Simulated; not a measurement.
# K4Ge2As4, PBE: a self-consistent calculation at fixed positions

Program: an electronic-structure code (development build), plane waves with its own PAW datasets. The cell is strained, with displaced atoms. It was generated, and needn't be a real material.

## Input

Lengths are in Å, energies in eV and positions fractional. Keys for the starting density, mixing and convergence are left out.

```yaml
crystal:
  lattice:
    - [0.037706, 0.004407, 6.73692]
    - [6.847042, -3.559123, 3.404365]
    - [6.842964, 3.622725, -3.327825]
  atoms:
    - { symbol: K, position: [0.314956, 0.034169, 0.673653] }
    - { symbol: K, position: [0.668659, 0.975623, 0.286062] }
    - { symbol: K, position: [0.169221, 0.688084, 0.021888] }
    - { symbol: K, position: [0.804348, 0.32728, 0.969114] }
    - { symbol: Ge, position: [0.249473, 0.511139, 0.486429] }
    - { symbol: Ge, position: [0.733357, 0.517037, 0.481394] }
    - { symbol: As, position: [0.31439, 0.796192, 0.42203] }
    - { symbol: As, position: [0.66981, 0.226378, 0.5526] }
    - { symbol: As, position: [0.174101, 0.439305, 0.780261] }
    - { symbol: As, position: [0.8223, 0.581887, 0.214148] }
kpoints:
  mp_grid: { grid: [4, 3, 3], shift: [0.5, 0.0, 0.0] }
magnetization:
  spin_polarized: false
scf:
  occupations: { method: fermi_dirac }
  lower_state_search: "off"
hamiltonian:
  pseudopotentials: { kind: paw }
  xc: pbe
basis:
  ecutwfc: 420
```

## Result

- Free energy: -34169.4411 eV per cell, -3416.9441 eV per atom (its zero depends on the PAW datasets)
- Energy extrapolated to zero smearing: -34169.4337 eV per cell
- Valence electrons: 124
- k-points at the start of the run: 18
- Spin: not polarised

Electrons near each atom are the smooth valence density's integral over a sphere (radii in Å: K 1.40, Ge 1.40, As 1.40). The spheres may overlap, only waves up to 11 Å⁻¹ are summed, and the values aren't ionic charges.

| Atom | Electrons |
|---|---|
| K 1 | 7.82 |
| K 2 | 7.83 |
| K 3 | 7.83 |
| K 4 | 7.82 |
| Ge 5 | 12.86 |
| Ge 6 | 12.85 |
| As 7 | 14.01 |
| As 8 | 13.98 |
| As 9 | 13.94 |
| As 10 | 14.03 |

Long-wave Fourier components of the smooth valence density, as its integral over the cell times exp(-iG·r), in electrons:

| h k l | d, Å | Re | Im |
|---|---|---|---|
| 0 1 1 | 6.845 | 30.7 | -0.15 |
| 0 0 1 | 6.387 | -34.7 | -4.67 |
| 0 1 0 | 6.338 | -35.3 | 3.28 |
| 1 1 0 | 6.071 | 1.29 | 0.89 |
| 1 0 -1 | 6.018 | -1.67 | 0.68 |
| 1 0 0 | 4.918 | -1.36 | -0.35 |
| 1 1 -1 | 4.912 | -1.53 | 1.29 |
| 1 1 1 | 4.021 | -20.7 | 1.63 |
| 1 2 0 | 3.994 | 20.0 | -4.23 |
| 1 0 -2 | 3.987 | -21.5 | 0.93 |
| 1 -1 -1 | 3.966 | 18.5 | 1.28 |
| 0 1 2 | 3.868 | -22.7 | -6.67 |
| 0 2 1 | 3.836 | -21.8 | 2.49 |
| 1 2 1 | 3.798 | -1.03 | 0.21 |

This state isn't known to be the ground state.
